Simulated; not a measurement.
# O6Sr2CuSb, PBE +U: a self-consistent calculation at fixed positions

Program: an electronic-structure code (development build), plane waves with its own PAW datasets. The cell is a known structure type with other elements put in, at an estimated volume. It was generated, and needn't be a real material.

## Input

Lengths are in Å, energies in eV and positions fractional. Keys for the starting density, mixing and convergence are left out.

```yaml
crystal:
  lattice:
    - [0.0, 5.398109, 0.0]
    - [5.398109, 0.0, 0.0]
    - [2.699055, 2.699055, -4.207718]
  atoms:
    - { symbol: O, position: [0.206, 0.297, 0.0] }
    - { symbol: O, position: [0.297, 0.794, 0.0] }
    - { symbol: O, position: [0.794, 0.703, 0.0] }
    - { symbol: O, position: [0.703, 0.206, 0.0] }
    - { symbol: O, position: [0.28, 0.28, 0.44] }
    - { symbol: O, position: [0.72, 0.72, 0.56] }
    - { symbol: Sr, position: [0.75, 0.25, 0.5] }
    - { symbol: Sr, position: [0.25, 0.75, 0.5] }
    - { symbol: Cu, position: [0.0, 0.0, 0.0] }
    - { symbol: Sb, position: [0.5, 0.5, 0.0] }
kpoints:
  mp_grid: { grid: [4, 4, 4], shift: [0.0, 0.0, 0.0] }
magnetization:
  spin_polarized: true
scf:
  occupations: { method: fermi_dirac }
hamiltonian:
  pseudopotentials: { kind: paw }
  xc: pbe
  hubbard:
    projectors: atomic
    sites:
      - { species: Cu, l: d, u_eff: 3.39 }
      - { species: O, l: p, u_eff: 4.72 }
    double_counting: amf
basis:
  ecutwfc: 420
```

## Result

- Free energy: -23605.2297 eV per cell, -2360.5230 eV per atom (its zero depends on the PAW datasets)
- Energy extrapolated to zero smearing: -23605.2084 eV per cell
- Valence electrons: 90
- k-points at the start of the run: 36 (the crystal's symmetry wasn't imposed)
- Spin: collinear, with every site's spin moment under 0.01 μB

Electrons near each atom are the smooth valence density's integral over a sphere (radii in Å: O 0.95, Sr 1.40, Cu 1.40, Sb 1.40). The spheres may overlap, only waves up to 11 Å⁻¹ are summed, and the values aren't ionic charges.

| Atom | Electrons |
|---|---|
| O 1 | 5.74 |
| O 2 | 5.74 |
| O 3 | 5.74 |
| O 4 | 5.74 |
| O 5 | 5.77 |
| O 6 | 5.77 |
| Sr 7 | 8.03 |
| Sr 8 | 8.03 |
| Cu 9 | 18.96 |
| Sb 10 | 14.76 |

Long-wave Fourier components of the smooth valence density, as its integral over the cell times exp(-iG·r), in electrons:

| h k l | d, Å | Re | Im |
|---|---|---|---|
| 0 1 1 | 4.544 | 2.99 | 0.00 |
| 1 0 1 | 4.544 | 2.99 | 0.00 |
| 0 1 0 | 4.544 | 2.99 | 0.00 |
| 1 0 0 | 4.544 | 2.99 | 0.00 |
| 0 0 1 | 4.208 | 25.4 | 0.00 |
| 1 -1 0 | 3.817 | 22.7 | 0.00 |
| 1 1 1 | 3.817 | 22.7 | 0.00 |
| 1 1 2 | 2.827 | 21.3 | 0.00 |
| 1 -1 1 | 2.827 | 21.3 | 0.00 |
| 1 -1 -1 | 2.827 | 21.3 | 0.00 |
| 1 1 0 | 2.827 | 21.3 | 0.00 |
| 0 2 1 | 2.699 | 24.2 | 0.00 |
| 2 0 1 | 2.699 | 24.2 | 0.00 |
| 0 1 2 | 2.489 | 9.70 | 0.00 |

This state isn't known to be the ground state.
